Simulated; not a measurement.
# F6Mo2, PBE: a self-consistent calculation at fixed positions

Program: an electronic-structure code (development build), plane waves with its own PAW datasets. The cell matches entry 4124659 of the Crystallography Open Database, at 1.011 times its volume per atom.

## Input

Lengths are in Å, energies in eV and positions fractional. Keys for the starting density, mixing and convergence are left out.

```yaml
crystal:
  lattice:
    - [5.68630268, 0.0, 0.0]
    - [3.28425628, 4.64195388, 0.0]
    - [3.28425628, 1.69948794, 4.31966316]
  atoms:
    - { symbol: F, position: [0.88, 0.62, 0.25], spin: 0.0 }
    - { symbol: F, position: [0.25, 0.88, 0.62], spin: 0.0 }
    - { symbol: F, position: [0.62, 0.25, 0.88], spin: 0.0 }
    - { symbol: F, position: [0.12, 0.38, 0.75], spin: 0.0 }
    - { symbol: F, position: [0.75, 0.12, 0.38], spin: 0.0 }
    - { symbol: F, position: [0.38, 0.75, 0.12], spin: 0.0 }
    - { symbol: Mo, position: [0.0, 0.0, 0.0], spin: 2.0 }
    - { symbol: Mo, position: [0.5, 0.5, 0.5], spin: -2.0 }
kpoints:
  mp_grid: { grid: [4, 4, 4], shift: [0.0, 0.0, 0.0] }
magnetization:
  spin_polarized: true
scf:
  occupations: { method: fermi_dirac }
hamiltonian:
  pseudopotentials: { kind: paw }
  xc: pbe
basis:
  ecutwfc: 420
```

## Result

- Free energy: -14763.3517 eV per cell, -1845.4190 eV per atom (its zero depends on the PAW datasets)
- Energy extrapolated to zero smearing: -14763.3515 eV per cell
- Valence electrons: 70
- k-points at the start of the run: 14
- Spin: collinear
- Total spin moment of the cell: about 0.0 μB

Electrons near each atom are the smooth valence density's integral over a sphere (radii in Å: F 0.96, Mo 1.40). The spheres may overlap, only waves up to 11 Å⁻¹ are summed, and the values aren't ionic charges. The spin moments are the program's own, from other spheres that don't overlap.

| Atom | Electrons | Spin moment, μB |
|---|---|---|
| F 1 | 6.75 | 0.00 |
| F 2 | 6.75 | 0.00 |
| F 3 | 6.75 | 0.00 |
| F 4 | 6.75 | 0.00 |
| F 5 | 6.75 | 0.00 |
| F 6 | 6.75 | 0.00 |
| Mo 7 | 12.75 | 1.60 |
| Mo 8 | 12.75 | -1.60 |

Long-wave Fourier components of the smooth valence density, as its integral over the cell times exp(-iG·r), in electrons:

| h k l | d, Å | Re | Im |
|---|---|---|---|
| 1 0 1 | 3.836 | 23.0 | 0.00 |
| 1 1 0 | 3.836 | 23.0 | 0.00 |
| 0 1 1 | 3.836 | 23.0 | 0.00 |
| 1 1 2 | 2.825 | 10.5 | 0.00 |
| 1 2 1 | 2.825 | 10.5 | 0.00 |
| 2 1 1 | 2.825 | 10.5 | 0.00 |
| 0 1 -1 | 2.613 | -1.14 | 0.00 |
| 1 -1 0 | 2.613 | -1.14 | 0.00 |
| 1 0 -1 | 2.613 | -1.14 | 0.00 |
| 2 2 2 | 2.410 | -16.4 | 0.00 |
| 1 2 0 | 2.297 | 22.3 | 0.00 |
| 2 0 1 | 2.297 | 22.3 | 0.00 |
| 2 1 0 | 2.297 | -22.3 | 0.00 |
| 0 1 2 | 2.297 | 22.3 | 0.00 |

This state isn't known to be the ground state.
